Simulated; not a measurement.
# Li4Y4O8, a composed functional: a self-consistent calculation at fixed positions

Program: an electronic-structure code (development build), plane waves with its own PAW datasets. The cell is disordered. It was generated, and needn't be a real material.

## Input

Lengths are in Å, energies in eV and positions fractional. Keys for the starting density, mixing and convergence are left out.

```yaml
crystal:
  lattice:
    - [6.447693, -0.227554, 0.402483]
    - [-0.088054, 7.324437, 1.892714]
    - [0.914281, 0.038829, 4.879949]
  atoms:
    - { symbol: Li, position: [0.314774, 0.959219, 0.979413] }
    - { symbol: Li, position: [0.928378, 0.457204, 0.902203] }
    - { symbol: Li, position: [0.055602, 0.114668, 0.26558] }
    - { symbol: Li, position: [0.814454, 0.279458, 0.565136] }
    - { symbol: "Y", position: [0.228677, 0.465133, 0.257281] }
    - { symbol: "Y", position: [0.548936, 0.570536, 0.613996] }
    - { symbol: "Y", position: [0.865038, 0.853506, 0.048141] }
    - { symbol: "Y", position: [0.5609, 0.155975, 0.237179] }
    - { symbol: O, position: [0.204278, 0.731923, 0.872475] }
    - { symbol: O, position: [0.577795, 0.836753, 0.806161] }
    - { symbol: O, position: [0.627486, 0.491862, 0.147213] }
    - { symbol: O, position: [0.162302, 0.653038, 0.60091] }
    - { symbol: O, position: [0.397205, 0.868523, 0.602048] }
    - { symbol: O, position: [0.943113, 0.63776, 0.46814] }
    - { symbol: O, position: [0.153247, 0.884139, 0.517871] }
    - { symbol: O, position: [0.771539, 0.986055, 0.554768] }
kpoints:
  mp_grid: { grid: [3, 3, 4], shift: [0.0, 0.0, 0.5] }
magnetization:
  spin_polarized: false
scf:
  occupations: { method: fermi_dirac }
  lower_state_search: "off"
hamiltonian:
  pseudopotentials: { kind: paw }
  xc: { exchange: b88, correlation: pbe }
basis:
  ecutwfc: 420
```

## Result

- Free energy: -20806.5804 eV per cell, -1300.4113 eV per atom (its zero depends on the PAW datasets)
- Energy extrapolated to zero smearing: -20806.4387 eV per cell
- Valence electrons: 104
- k-points at the start of the run: 18
- Spin: not polarised

Electrons near each atom are the smooth valence density's integral over a sphere (radii in Å: Li 1.40, Y 1.40, O 0.95). The spheres may overlap, only waves up to 11 Å⁻¹ are summed, and the values aren't ionic charges.

| Atom | Electrons |
|---|---|
| Li 1 | 2.98 |
| Li 2 | 2.99 |
| Li 3 | 3.08 |
| Li 4 | 2.79 |
| Y 5 | 8.93 |
| Y 6 | 8.86 |
| Y 7 | 8.79 |
| Y 8 | 8.89 |
| O 9 | 5.63 |
| O 10 | 5.56 |
| O 11 | 5.57 |
| O 12 | 5.56 |
| O 13 | 5.57 |
| O 14 | 5.57 |
| O 15 | 5.50 |
| O 16 | 5.52 |

Long-wave Fourier components of the smooth valence density, as the integral over the cell of the density times exp(-iG·r), in electrons:

| h k l | d, Å | Re | Im |
|---|---|---|---|
| 0 1 0 | 7.288 | -1.78 | 24.8 |
| 1 0 0 | 6.238 | -4.43 | 0.25 |
| 1 -1 0 | 4.985 | -7.76 | -0.45 |
| 0 0 1 | 4.640 | -11.5 | -0.22 |
| 1 1 0 | 4.526 | 7.30 | 11.6 |
| 0 1 1 | 4.495 | -19.2 | -0.17 |
| 1 0 1 | 4.298 | 0.53 | 1.63 |
| 1 1 1 | 4.033 | 8.95 | 5.72 |
| 0 2 0 | 3.644 | 7.91 | 3.33 |
| 0 1 -1 | 3.512 | 19.2 | -8.31 |
| 1 -1 1 | 3.441 | 0.21 | -9.33 |
| 1 -1 -1 | 3.354 | 12.9 | 7.15 |
| 1 0 -1 | 3.330 | -3.84 | 5.78 |
| 0 2 1 | 3.330 | -9.82 | 1.19 |

This state isn't known to be the ground state.
